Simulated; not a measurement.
# Na3I4, a composed functional: a self-consistent calculation at fixed positions

Program: an electronic-structure code (development build), plane waves with its own PAW datasets. The cell is a crystal's, with a point defect. It was generated, and needn't be a real material.

## Input

Lengths are in Å, energies in eV and positions fractional. Keys for the starting density, mixing and convergence are left out.

```yaml
crystal:
  lattice:
    - [6.967296, -0.002179, 0.057651]
    - [-0.002105, 6.976401, -0.031096]
    - [0.058446, -0.033687, 7.478629]
  atoms:
    - { symbol: Na, position: [0.741474, 0.780271, 0.243476] }
    - { symbol: Na, position: [0.246939, 0.706874, 0.752481] }
    - { symbol: Na, position: [0.764749, 0.208789, 0.720732] }
    - { symbol: I, position: [0.510898, 0.463179, 0.017128] }
    - { symbol: I, position: [0.478296, 0.973667, 0.498632] }
    - { symbol: I, position: [0.019386, 0.469508, 0.525474] }
    - { symbol: I, position: [0.025371, 0.988535, 0.02646] }
kpoints:
  mp_grid: { grid: [3, 3, 3], shift: [0.5, 0.5, 0.5] }
magnetization:
  spin_polarized: false
scf:
  occupations: { method: fermi_dirac }
  lower_state_search: "off"
hamiltonian:
  pseudopotentials: { kind: paw }
  xc: { exchange: r2scan, correlation: pbe }
total_charge: -1
basis:
  ecutwfc: 500
```

## Result

- Free energy: -34583.6608 eV per cell, -4940.5230 eV per atom (its zero depends on the PAW datasets)
- Energy extrapolated to zero smearing: -34583.6608 eV per cell
- Valence electrons: 96
- k-points at the start of the run: 14
- Spin: not polarised

Electrons near each atom are the smooth valence density's integral over a sphere (radii in Å: Na 1.40, I 1.40). The spheres may overlap, only waves up to 11 Å⁻¹ are summed, and the values aren't ionic charges.

| Atom | Electrons |
|---|---|
| Na 1 | 8.21 |
| Na 2 | 8.22 |
| Na 3 | 8.19 |
| I 4 | 15.15 |
| I 5 | 15.17 |
| I 6 | 15.18 |
| I 7 | 15.16 |

Long-wave Fourier components of the smooth valence density, as its integral over the cell times exp(-iG·r), in electrons:

| h k l | d, Å | Re | Im |
|---|---|---|---|
| 0 0 1 | 7.478 | -1.09 | 6.22 |
| 0 1 0 | 6.976 | 1.81 | 5.18 |
| 1 0 0 | 6.967 | 0.35 | 2.76 |
| 1 0 1 | 5.139 | 7.60 | 4.01 |
| 0 1 -1 | 5.124 | -8.06 | 4.72 |
| 0 1 1 | 5.078 | 7.34 | -4.86 |
| 1 0 -1 | 5.057 | -8.02 | -1.67 |
| 1 -1 0 | 4.931 | -7.47 | 3.82 |
| 1 1 0 | 4.928 | 7.70 | 0.45 |
| 1 -1 1 | 4.150 | 46.7 | -37.6 |
| 1 1 1 | 4.125 | 46.2 | 21.5 |
| 1 1 -1 | 4.105 | 50.3 | -10.5 |
| 1 -1 -1 | 4.083 | 54.3 | 14.9 |
| 0 0 2 | 3.739 | 25.5 | -13.0 |

This state isn't known to be the ground state.
